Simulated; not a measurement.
# N8Mo2Hg2, a composed functional: a self-consistent calculation at fixed positions

Program: an electronic-structure code (development build), plane waves with its own PAW datasets. The cell is a slab in vacuum. It was generated, and needn't be a real material.

## Input

Lengths are in Å, energies in eV and positions fractional. Keys for the starting density, mixing and convergence are left out.

```yaml
crystal:
  lattice:
    - [6.229305, 0.0, 0.0]
    - [3.162517, -6.187115, 0.0]
    - [0.0, 0.0, 20.90733219]
  atoms:
    - { symbol: "N", position: [0.161491, 0.861684, 0.40655594] }
    - { symbol: "N", position: [0.938971, 0.303926, 0.44596441] }
    - { symbol: "N", position: [0.660997, 0.512165, 0.5451654] }
    - { symbol: "N", position: [0.929523, 0.025947, 0.5183077] }
    - { symbol: "N", position: [0.355941, 0.067845, 0.53977957] }
    - { symbol: "N", position: [0.103607, 0.517361, 0.5321762] }
    - { symbol: "N", position: [0.482505, 0.308044, 0.42721255] }
    - { symbol: "N", position: [0.709118, 0.861063, 0.41893348] }
    - { symbol: Mo, position: [0.03556, 0.268571, 0.53756695] }
    - { symbol: Mo, position: [0.756002, 0.087403, 0.41685551] }
    - { symbol: Hg, position: [0.456689, 0.635479, 0.4712236] }
    - { symbol: Hg, position: [0.824833, 0.856639, 0.59344407] }
kpoints:
  mp_grid: { grid: [3, 3, 1], shift: [0.5, 0.5, 0.0] }
magnetization:
  spin_polarized: false
scf:
  occupations: { method: fermi_dirac }
  lower_state_search: "off"
hamiltonian:
  pseudopotentials: { kind: paw }
  xc: { exchange: { b88: 0.19, rpbe: 0.81 }, correlation: pbe }
efield:
  axis: 3
  dipole_correction: true
basis:
  ecutwfc: 420
```

## Result

- Free energy: -40657.1545 eV per cell, -3388.0962 eV per atom (its zero depends on the PAW datasets)
- Energy extrapolated to zero smearing: -40656.9685 eV per cell
- Valence electrons: 108
- k-points at the start of the run: 5
- Spin: not polarised

Electrons near each atom are the smooth valence density's integral over a sphere (radii in Å: N 1.02, Mo 1.40, Hg 1.40). The spheres may overlap, only waves up to 11 Å⁻¹ are summed, and the values aren't ionic charges.

| Atom | Electrons |
|---|---|
| N 1 | 4.33 |
| N 2 | 4.48 |
| N 3 | 4.59 |
| N 4 | 4.53 |
| N 5 | 4.59 |
| N 6 | 4.46 |
| N 7 | 4.87 |
| N 8 | 4.75 |
| Mo 9 | 13.25 |
| Mo 10 | 13.68 |
| Hg 11 | 18.66 |
| Hg 12 | 18.41 |

Long-wave Fourier components of the smooth valence density, as its integral over the cell times exp(-iG·r), in electrons:

| h k l | d, Å | Re | Im |
|---|---|---|---|
| 0 0 1 | 20.907 | -98.3 | -1.14 |
| 0 0 2 | 10.454 | 72.3 | 2.13 |
| 0 0 3 | 6.969 | -38.9 | -2.72 |
| 0 1 0 | 6.187 | 10.2 | 5.95 |
| 0 1 1 | 5.933 | -11.6 | -3.80 |
| 0 1 -1 | 5.933 | -1.94 | -4.58 |
| 1 1 0 | 5.581 | 10.3 | 4.48 |
| 1 0 0 | 5.547 | 5.96 | 20.4 |
| 1 1 1 | 5.392 | -11.5 | -12.8 |
| 1 1 -1 | 5.392 | -8.84 | 10.9 |
| 1 0 1 | 5.361 | -7.24 | -7.37 |
| 1 0 -1 | 5.361 | -1.93 | -25.5 |
| 0 1 2 | 5.324 | 4.83 | -0.94 |
| 0 1 -2 | 5.324 | -9.06 | 0.64 |

This state isn't known to be the ground state.
